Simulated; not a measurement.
# Li2Ho2Se4, PBE +U: a self-consistent calculation at fixed positions

Program: an electronic-structure code (development build), plane waves with its own PAW datasets. The cell is a known structure type with other elements put in, at an estimated volume. It was generated, and needn't be a real material.

## Input

Lengths are in Å, energies in eV and positions fractional. Keys for the starting density, mixing and convergence are left out.

```yaml
crystal:
  lattice:
    - [1.9688429, 3.41013465, 0.0]
    - [-3.9376858, 6.82026929, 0.0]
    - [0.0, -2.2734201, 6.72070109]
  atoms:
    - { symbol: Li, position: [0.0, 0.0, 0.0] }
    - { symbol: Li, position: [0.0, 0.5, 0.0] }
    - { symbol: Ho, position: [0.5, 0.25, 0.5], spin: 4.0 }
    - { symbol: Ho, position: [0.5, 0.75, 0.5], spin: 4.0 }
    - { symbol: Se, position: [0.24238, 0.12119, 0.72714] }
    - { symbol: Se, position: [0.24238, 0.62119, 0.72714] }
    - { symbol: Se, position: [0.75762, 0.37881, 0.27286] }
    - { symbol: Se, position: [0.75762, 0.87881, 0.27286] }
kpoints:
  mp_grid: { grid: [5, 3, 3], shift: [0.0, 0.0, 0.5] }
magnetization:
  spin_polarized: true
scf:
  occupations: { method: fermi_dirac }
hamiltonian:
  pseudopotentials: { kind: paw }
  xc: pbe
  hubbard:
    projectors: all-electron-ortho-atomic
    sites: [{ species: Ho, l: f, u_eff: 6.67 }]
basis:
  ecutwfc: 420
```

## Result

- Free energy: -44935.7897 eV per cell, -5616.9737 eV per atom (its zero depends on the PAW datasets)
- Energy extrapolated to zero smearing: -44935.7897 eV per cell
- Valence electrons: 112
- k-points at the start of the run: 23 (the crystal's symmetry wasn't imposed)
- Spin: collinear
- Total spin moment of the cell: about 8.0 μB

Electrons near each atom are the smooth valence density's integral over a sphere (radii in Å: Li 1.40, Ho 1.40, Se 1.40). The spheres may overlap, only waves up to 11 Å⁻¹ are summed, and the values aren't ionic charges. The spin moments are the program's own, from other spheres that don't overlap.

| Atom | Electrons | Spin moment, μB |
|---|---|---|
| Li 1 | 2.37 | 0.00 |
| Li 2 | 2.37 | 0.00 |
| Ho 3 | 18.90 | 3.99 |
| Ho 4 | 18.90 | 3.99 |
| Se 5 | 15.22 | -0.01 |
| Se 6 | 15.22 | -0.01 |
| Se 7 | 15.22 | -0.01 |
| Se 8 | 15.22 | -0.01 |

Long-wave Fourier components of the smooth valence density, as its integral over the cell times exp(-iG·r), in electrons:

| h k l | d, Å | Re | Im |
|---|---|---|---|
| 0 0 1 | 6.721 | -40.8 | 0.00 |
| 1 0 0 | 3.362 | -22.7 | 0.00 |
| 0 2 0 | 3.362 | -22.7 | 0.00 |
| 1 2 -1 | 3.362 | -22.7 | 0.00 |
| 0 0 2 | 3.360 | -12.4 | 0.00 |
| 1 0 -1 | 3.230 | -13.9 | 0.00 |
| 0 2 -1 | 3.230 | -13.9 | 0.00 |
| 1 2 0 | 3.230 | -13.9 | 0.00 |
| 1 0 1 | 2.825 | 70.4 | 0.00 |
| 0 2 1 | 2.825 | 70.4 | 0.00 |
| 1 2 -2 | 2.825 | 70.4 | 0.00 |
| 1 2 1 | 2.604 | -11.3 | 0.00 |
| 1 0 -2 | 2.604 | -11.3 | 0.00 |
| 0 2 -2 | 2.604 | -11.3 | 0.00 |

This state isn't known to be the ground state. An open f shell has many self-consistent states, and a run often ends in a higher one.
